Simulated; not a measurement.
# Hg3La3Cd2Sb2Ca, a composed functional: a self-consistent calculation at fixed positions

Program: an electronic-structure code (development build), plane waves with its own PAW datasets. The cell is a stack of two films. It was generated, and needn't be a real material.

## Input

Lengths are in Å, energies in eV and positions fractional. Keys for the starting density, mixing and convergence are left out.

```yaml
crystal:
  lattice:
    - [4.477123, -0.005405, -0.000413]
    - [2.233879, 3.87677, 0.001138]
    - [-0.001699, 0.00639, 18.424887]
  atoms:
    - { symbol: Hg, position: [0.722415, 0.461332, 0.144853] }
    - { symbol: Hg, position: [0.060725, 0.76579, 0.326573] }
    - { symbol: Hg, position: [0.400657, 0.109082, 0.518729] }
    - { symbol: La, position: [0.071193, 0.799501, 0.051511] }
    - { symbol: La, position: [0.432234, 0.12792, 0.236501] }
    - { symbol: La, position: [0.691231, 0.486992, 0.416417] }
    - { symbol: Cd, position: [0.590763, 0.098166, 0.631858] }
    - { symbol: Cd, position: [0.867733, 0.459825, 0.934642] }
    - { symbol: Sb, position: [0.57579, 0.039667, 0.873606] }
    - { symbol: Sb, position: [0.877711, 0.438462, 0.682521] }
    - { symbol: Ca, position: [0.248676, 0.749614, 0.770777] }
kpoints:
  mp_grid: { grid: [5, 5, 1], shift: [0.0, 0.0, 0.5] }
magnetization:
  spin_polarized: false
scf:
  occupations: { method: fermi_dirac }
  lower_state_search: "off"
hamiltonian:
  pseudopotentials: { kind: paw }
  xc: { exchange: r2scan, correlation: pbe }
basis:
  ecutwfc: 500
```

## Result

- Free energy: -91626.4171 eV per cell, -8329.6743 eV per atom (its zero depends on the PAW datasets)
- Energy extrapolated to zero smearing: -91626.2561 eV per cell
- Valence electrons: 173
- k-points at the start of the run: 13
- Spin: not polarised

Electrons near each atom are the smooth valence density's integral over a sphere (radii in Å: Hg 1.40, La 1.40, Cd 1.40, Sb 1.40, Ca 1.40). The spheres may overlap, only waves up to 11 Å⁻¹ are summed, and the values aren't ionic charges.

| Atom | Electrons |
|---|---|
| Hg 1 | 18.79 |
| Hg 2 | 18.82 |
| Hg 3 | 18.87 |
| La 4 | 8.16 |
| La 5 | 8.24 |
| La 6 | 8.21 |
| Cd 7 | 19.17 |
| Cd 8 | 18.90 |
| Sb 9 | 13.27 |
| Sb 10 | 13.34 |
| Ca 11 | 8.46 |

Long-wave Fourier components of the smooth valence density, as its integral over the cell times exp(-iG·r), in electrons:

| h k l | d, Å | Re | Im |
|---|---|---|---|
| 0 0 1 | 18.425 | -4.51 | 6.03 |
| 0 0 2 | 9.212 | -1.26 | -5.42 |
| 0 0 3 | 6.142 | 7.36 | 19.5 |
| 0 0 4 | 4.606 | -25.0 | 13.8 |
| 1 0 0 | 3.882 | -7.28 | 26.5 |
| 0 1 0 | 3.880 | -3.40 | -10.3 |
| 1 1 0 | 3.874 | -19.7 | -0.41 |
| 1 0 -1 | 3.799 | 25.7 | 29.7 |
| 1 0 1 | 3.798 | 11.4 | 5.35 |
| 0 1 1 | 3.797 | -9.28 | 19.8 |
| 0 1 -1 | 3.796 | -40.9 | -2.99 |
| 1 1 1 | 3.791 | 10.9 | -40.1 |
| 1 1 -1 | 3.791 | 10.1 | -0.38 |
| 0 0 5 | 3.685 | -28.2 | 13.1 |

This state isn't known to be the ground state.
